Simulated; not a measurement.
# C8Y6Dy2, PBE: a self-consistent calculation at fixed positions

Program: an electronic-structure code (development build), plane waves with its own PAW datasets. The cell is a known structure type with other elements put in, then strained and with its atoms displaced. It was generated, and needn't be a real material.

## Input

Lengths are in Å, energies in eV and positions fractional. Keys for the starting density, mixing and convergence are left out.

```yaml
crystal:
  lattice:
    - [6.250374, 0.068547, -0.018961]
    - [3.050187, -6.74724, 0.037464]
    - [1.749446, 0.060212, -5.919274]
  atoms:
    - { symbol: C, position: [0.29195, 0.269333, 0.920526] }
    - { symbol: C, position: [0.429412, 0.245073, 0.068551] }
    - { symbol: C, position: [0.709596, 0.715384, 0.073549] }
    - { symbol: C, position: [0.541205, 0.746905, 0.954057] }
    - { symbol: "Y", position: [0.32827, 0.387541, 0.49078] }
    - { symbol: "Y", position: [0.693394, 0.602861, 0.503276] }
    - { symbol: "Y", position: [0.742241, 0.016248, 0.775522] }
    - { symbol: "Y", position: [0.231529, 0.002634, 0.260929] }
    - { symbol: C, position: [0.049054, 0.746188, 0.445156] }
    - { symbol: C, position: [0.198098, 0.74032, 0.591788] }
    - { symbol: C, position: [0.974717, 0.237942, 0.55372] }
    - { symbol: C, position: [0.78968, 0.262415, 0.400844] }
    - { symbol: Dy, position: [0.249162, 0.997206, 0.723019] }
    - { symbol: Dy, position: [0.745834, 0.989931, 0.255273] }
    - { symbol: "Y", position: [0.183516, 0.634818, 0.997059] }
    - { symbol: "Y", position: [0.823216, 0.362762, 0.974425] }
kpoints:
  mp_grid: { grid: [3, 3, 3], shift: [0.0, 0.5, 0.0] }
magnetization:
  spin_polarized: false
scf:
  occupations: { method: fermi_dirac }
  lower_state_search: "off"
hamiltonian:
  pseudopotentials: { kind: paw }
  xc: pbe
basis:
  ecutwfc: 420
```

## Result

- Free energy: -46304.3454 eV per cell, -2894.0216 eV per atom (its zero depends on the PAW datasets)
- Energy extrapolated to zero smearing: -46303.5873 eV per cell
- Valence electrons: 138
- k-points at the start of the run: 14
- Spin: not polarised

Electrons near each atom are the smooth valence density's integral over a sphere (radii in Å: C 1.06, Y 1.40, Dy 1.40). The spheres may overlap, only waves up to 11 Å⁻¹ are summed, and the values aren't ionic charges.

| Atom | Electrons |
|---|---|
| C 1 | 4.08 |
| C 2 | 4.10 |
| C 3 | 4.06 |
| C 4 | 4.04 |
| Y 5 | 8.99 |
| Y 6 | 8.97 |
| Y 7 | 9.11 |
| Y 8 | 9.16 |
| C 9 | 3.94 |
| C 10 | 4.03 |
| C 11 | 3.83 |
| C 12 | 3.79 |
| Dy 13 | 18.33 |
| Dy 14 | 18.25 |
| Y 15 | 8.99 |
| Y 16 | 9.00 |

Long-wave Fourier components of the smooth valence density, as its integral over the cell times exp(-iG·r), in electrons:

| h k l | d, Å | Re | Im |
|---|---|---|---|
| 0 1 0 | 6.780 | 26.5 | -0.28 |
| 0 0 1 | 5.913 | -2.50 | 0.40 |
| 1 0 0 | 5.513 | 1.01 | -0.68 |
| 1 1 0 | 5.443 | 2.45 | -0.39 |
| 1 0 1 | 4.714 | 18.6 | 3.77 |
| 1 1 1 | 4.636 | 16.1 | 5.15 |
| 0 1 -1 | 4.487 | -2.31 | 1.06 |
| 0 1 1 | 4.426 | -0.35 | -0.49 |
| 1 -1 0 | 3.638 | 0.15 | -1.09 |
| 1 0 -1 | 3.580 | -20.9 | 2.52 |
| 1 2 0 | 3.578 | -1.40 | 0.62 |
| 1 1 -1 | 3.577 | -21.9 | 0.81 |
| 1 -1 1 | 3.391 | 2.51 | 1.31 |
| 0 2 0 | 3.390 | 19.3 | -0.28 |

This state isn't known to be the ground state.
